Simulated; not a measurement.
# K2VSe2N6, a composed functional +U: a self-consistent calculation at fixed positions

Program: an electronic-structure code (development build), plane waves with its own PAW datasets. The cell is a known structure type with other elements put in, at an estimated volume. It was generated, and needn't be a real material.

## Input

Lengths are in Å, energies in eV and positions fractional. Keys for the starting density, mixing and convergence are left out.

```yaml
crystal:
  lattice:
    - [5.70281228, 0.0, 0.0]
    - [-2.85140564, 4.93878016, 0.0]
    - [0.0, -3.29251707, 6.32208867]
  atoms:
    - { symbol: K, position: [0.80396, 0.60782, 0.41178] }
    - { symbol: K, position: [0.19604, 0.39218, 0.58822] }
    - { symbol: V, position: [0.0, 0.0, 0.0] }
    - { symbol: Se, position: [0.624, 0.2479, 0.8719] }
    - { symbol: Se, position: [0.376, 0.7521, 0.1281] }
    - { symbol: "N", position: [0.74196, 0.01822, 0.76018] }
    - { symbol: "N", position: [0.74196, 0.48392, 0.76018] }
    - { symbol: "N", position: [0.27626, 0.01822, 0.76018] }
    - { symbol: "N", position: [0.25804, 0.98178, 0.23982] }
    - { symbol: "N", position: [0.72374, 0.98178, 0.23982] }
    - { symbol: "N", position: [0.25804, 0.51608, 0.23982] }
kpoints:
  mp_grid: { grid: [4, 4, 3], shift: [0.0, 0.0, 0.5] }
magnetization:
  spin_polarized: false
scf:
  occupations: { method: gaussian, width: 0.142 }
  lower_state_search: "off"
hamiltonian:
  pseudopotentials: { kind: paw }
  xc: { exchange: { rpbe: 0.51, pbe: 0.49 }, correlation: pbe }
  hubbard:
    projectors: all-electron-ortho-atomic
    sites: [{ species: V, l: d, u_eff: 1.9 }]
basis:
  ecutwfc: 420
```

## Result

- Free energy: -19235.8776 eV per cell, -1748.7161 eV per atom (its zero depends on the PAW datasets)
- Energy extrapolated to zero smearing: -19235.8469 eV per cell
- Valence electrons: 93
- k-points at the start of the run: 26
- Spin: not polarised

Electrons near each atom are the smooth valence density's integral over a sphere (radii in Å: K 1.40, V 1.40, Se 1.40, N 1.02). The spheres may overlap, only waves up to 11 Å⁻¹ are summed, and the values aren't ionic charges.

| Atom | Electrons |
|---|---|
| K 1 | 7.87 |
| K 2 | 7.87 |
| V 3 | 11.60 |
| Se 4 | 16.90 |
| Se 5 | 16.90 |
| N 6 | 4.87 |
| N 7 | 4.87 |
| N 8 | 4.87 |
| N 9 | 4.87 |
| N 10 | 4.87 |
| N 11 | 4.87 |

Eigenvalues of the Hubbard occupation matrices (for one spin):

- V 3 3d: 0.12 0.31 0.31 0.43 0.43

Long-wave Fourier components of the smooth valence density, as its integral over the cell times exp(-iG·r), in electrons:

| h k l | d, Å | Re | Im |
|---|---|---|---|
| 0 0 1 | 6.322 | 19.9 | 0.00 |
| 1 -1 0 | 4.779 | -6.17 | 0.00 |
| 0 1 -1 | 4.779 | -6.15 | 0.00 |
| 1 0 0 | 4.779 | -6.15 | 0.00 |
| 1 0 -1 | 4.380 | 8.52 | 0.00 |
| 0 1 0 | 4.380 | 8.52 | 0.00 |
| 1 -1 1 | 4.380 | 8.51 | 0.00 |
| 1 -1 -1 | 3.420 | -19.3 | 0.00 |
| 0 1 -2 | 3.420 | -19.3 | 0.00 |
| 1 0 1 | 3.420 | -19.3 | 0.00 |
| 0 0 2 | 3.161 | -8.69 | 0.00 |
| 1 0 -2 | 3.008 | 36.3 | 0.00 |
| 0 1 1 | 3.008 | 36.3 | 0.00 |
| 1 -1 2 | 3.008 | 36.3 | 0.00 |

This state isn't known to be the ground state.
